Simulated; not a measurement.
# ScNi, PBE: a self-consistent calculation at fixed positions

Program: an electronic-structure code (development build), plane waves with its own PAW datasets. The cell is a known structure type with other elements put in, at an estimated volume. It was generated, and needn't be a real material.

## Input

Lengths are in Å, energies in eV and positions fractional. Keys for the starting density, mixing and convergence are left out.

```yaml
crystal:
  lattice:
    - [3.09596, 0.0, 0.0]
    - [0.0, 3.09596, 0.0]
    - [0.0, 0.0, 3.09596]
  atoms:
    - { symbol: Sc, position: [0.5, 0.5, 0.5] }
    - { symbol: Ni, position: [0.0, 0.0, 0.0] }
kpoints:
  mp_grid: { grid: [6, 6, 6], shift: [0.5, 0.5, 0.5] }
magnetization:
  spin_polarized: false
scf:
  occupations: { method: fermi_dirac }
  lower_state_search: "off"
hamiltonian:
  pseudopotentials: { kind: paw }
  xc: pbe
basis:
  ecutwfc: 420
```

## Result

- Free energy: -7976.4672 eV per cell, -3988.2336 eV per atom (its zero depends on the PAW datasets)
- Energy extrapolated to zero smearing: -7976.4259 eV per cell
- Valence electrons: 29
- k-points at the start of the run: 10
- Spin: not polarised

Electrons near each atom are the smooth valence density's integral over a sphere (radii in Å: Sc 1.40, Ni 1.38). The spheres may overlap, only waves up to 11 Å⁻¹ are summed, and the values aren't ionic charges.

| Atom | Electrons |
|---|---|
| Sc 1 | 9.71 |
| Ni 2 | 17.80 |

Long-wave Fourier components of the smooth valence density, as its integral over the cell times exp(-iG·r), in electrons:

| h k l | d, Å | Re | Im |
|---|---|---|---|
| 0 0 1 | 3.096 | 7.34 | 0.00 |
| 0 1 0 | 3.096 | 7.34 | 0.00 |
| 1 0 0 | 3.096 | 7.34 | 0.00 |
| 0 1 1 | 2.189 | 15.8 | 0.00 |
| 0 1 -1 | 2.189 | 15.8 | 0.00 |
| 1 0 1 | 2.189 | 15.8 | 0.00 |
| 1 0 -1 | 2.189 | 15.8 | 0.00 |
| 1 1 0 | 2.189 | 15.8 | 0.00 |
| 1 -1 0 | 2.189 | 15.8 | 0.00 |
| 1 1 1 | 1.788 | 5.93 | 0.00 |
| 1 1 -1 | 1.788 | 5.93 | 0.00 |
| 1 -1 1 | 1.788 | 5.93 | 0.00 |
| 1 -1 -1 | 1.788 | 5.93 | 0.00 |
| 0 0 2 | 1.548 | 10.7 | 0.00 |

This state isn't known to be the ground state.
